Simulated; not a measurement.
# Te8Rb2W2, r2SCAN: a self-consistent calculation at fixed positions

Program: an electronic-structure code (development build), plane waves with its own PAW datasets. The cell is a known structure type with other elements put in, then strained and with its atoms displaced. It was generated, and needn't be a real material.

## Input

Lengths are in Å, energies in eV and positions fractional. Keys for the starting density, mixing and convergence are left out.

```yaml
crystal:
  lattice:
    - [6.533462, 0.046337, -0.008366]
    - [0.046337, 6.850659, -0.039134]
    - [-0.010978, -0.051353, 8.470767]
  atoms:
    - { symbol: Te, position: [0.592192, 0.127313, 0.294509] }
    - { symbol: Te, position: [0.337752, 0.613377, 0.269045] }
    - { symbol: Te, position: [0.908412, 0.428524, 0.320436] }
    - { symbol: Te, position: [0.102918, 0.886475, 0.318938] }
    - { symbol: Te, position: [0.591734, 0.373437, 0.702518] }
    - { symbol: Te, position: [0.425446, 0.893959, 0.657979] }
    - { symbol: Te, position: [0.882544, 0.125606, 0.704687] }
    - { symbol: Te, position: [0.143744, 0.601711, 0.679571] }
    - { symbol: Rb, position: [0.25148, 0.275184, 0.992276] }
    - { symbol: Rb, position: [0.772023, 0.763677, 0.997003] }
    - { symbol: W, position: [0.233189, 0.242192, 0.481348] }
    - { symbol: W, position: [0.7507, 0.778446, 0.50516] }
kpoints:
  mp_grid: { grid: [3, 3, 2], shift: [0.0, 0.0, 0.5] }
magnetization:
  spin_polarized: false
scf:
  occupations: { method: fermi_dirac }
  lower_state_search: "off"
hamiltonian:
  pseudopotentials: { kind: paw }
  xc: r2scan
basis:
  ecutwfc: 500
```

## Result

- Free energy: -83307.1996 eV per cell, -6942.2666 eV per atom (its zero depends on the PAW datasets)
- Energy extrapolated to zero smearing: -83307.1016 eV per cell
- Valence electrons: 174
- k-points at the start of the run: 9
- Spin: not polarised

Electrons near each atom are the smooth valence density's integral over a sphere (radii in Å: Te 1.40, Rb 1.40, W 1.40). The spheres may overlap, only waves up to 11 Å⁻¹ are summed, and the values aren't ionic charges.

| Atom | Electrons |
|---|---|
| Te 1 | 14.08 |
| Te 2 | 14.24 |
| Te 3 | 14.12 |
| Te 4 | 14.31 |
| Te 5 | 14.18 |
| Te 6 | 14.21 |
| Te 7 | 14.19 |
| Te 8 | 14.13 |
| Rb 9 | 7.50 |
| Rb 10 | 7.47 |
| W 11 | 12.06 |
| W 12 | 12.09 |

Long-wave Fourier components of the smooth valence density, as its integral over the cell times exp(-iG·r), in electrons:

| h k l | d, Å | Re | Im |
|---|---|---|---|
| 0 0 1 | 8.470 | -50.9 | -2.17 |
| 0 1 0 | 6.850 | -0.86 | -0.90 |
| 1 0 0 | 6.533 | 0.89 | -5.33 |
| 0 1 -1 | 5.357 | -9.14 | -3.76 |
| 0 1 1 | 5.296 | 0.15 | 0.02 |
| 1 0 -1 | 5.179 | 5.17 | 8.24 |
| 1 0 1 | 5.167 | -9.47 | -3.38 |
| 1 1 0 | 4.761 | 1.47 | 12.3 |
| 1 -1 0 | 4.695 | -12.1 | 4.84 |
| 0 0 2 | 4.235 | -38.2 | -3.37 |
| 1 1 -1 | 4.168 | -1.31 | -1.53 |
| 1 1 1 | 4.133 | 3.42 | 6.69 |
| 1 -1 1 | 4.117 | 2.02 | 4.18 |
| 1 -1 -1 | 4.096 | 17.3 | -2.96 |

This state isn't known to be the ground state.
